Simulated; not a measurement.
# Hg3, PBE: a self-consistent calculation at fixed positions

Program: an electronic-structure code (development build), plane waves with its own PAW datasets. The cell is a known structure type with other elements put in, then strained and with its atoms displaced. It was generated, and needn't be a real material.

## Input

Lengths are in Å, energies in eV and positions fractional. Keys for the starting density, mixing and convergence are left out.

```yaml
crystal:
  lattice:
    - [4.736202, -0.005366, -0.002535]
    - [-2.372748, 4.120008, 0.002491]
    - [-0.001866, 0.001039, 3.497884]
  atoms:
    - { symbol: Hg, position: [0.401763, 0.70675, 0.363517] }
    - { symbol: Hg, position: [0.6351, 0.361134, 0.517434] }
    - { symbol: Hg, position: [0.033413, 0.048776, 0.082266] }
kpoints:
  mp_grid: { grid: [5, 5, 5], shift: [0.0, 0.5, 0.0] }
magnetization:
  spin_polarized: false
scf:
  occupations: { method: fermi_dirac }
  lower_state_search: "off"
hamiltonian:
  pseudopotentials: { kind: paw }
  xc: pbe
basis:
  ecutwfc: 420
```

## Result

- Free energy: -41439.1482 eV per cell, -13813.0494 eV per atom (its zero depends on the PAW datasets)
- Energy extrapolated to zero smearing: -41439.1321 eV per cell
- Valence electrons: 60
- k-points at the start of the run: 63
- Spin: not polarised

Electrons near each atom are the smooth valence density's integral over a sphere (radii in Å: Hg 1.40). The spheres may overlap, only waves up to 11 Å⁻¹ are summed, and the values aren't ionic charges.

| Atom | Electrons |
|---|---|
| Hg 1 | 18.75 |
| Hg 2 | 18.72 |
| Hg 3 | 18.61 |

Long-wave Fourier components of the smooth valence density, as its integral over the cell times exp(-iG·r), in electrons:

| h k l | d, Å | Re | Im |
|---|---|---|---|
| 0 1 0 | 4.117 | 0.66 | -1.61 |
| 1 -1 0 | 4.110 | 7.78 | 0.74 |
| 1 0 0 | 4.102 | -7.60 | -0.56 |
| 0 0 1 | 3.498 | -10.9 | -15.9 |
| 0 1 1 | 2.667 | 25.9 | -5.27 |
| 1 -1 -1 | 2.665 | 4.11 | 7.89 |
| 0 1 -1 | 2.665 | 11.0 | 2.32 |
| 1 0 -1 | 2.662 | 29.8 | -6.82 |
| 1 -1 1 | 2.662 | 23.5 | 2.21 |
| 1 0 1 | 2.661 | 15.9 | -5.45 |
| 1 -2 0 | 2.377 | 27.3 | 9.73 |
| 1 1 0 | 2.373 | 26.0 | -10.8 |
| 2 -1 0 | 2.368 | 26.0 | -1.40 |
| 0 2 0 | 2.059 | -1.68 | -0.88 |

This state isn't known to be the ground state.
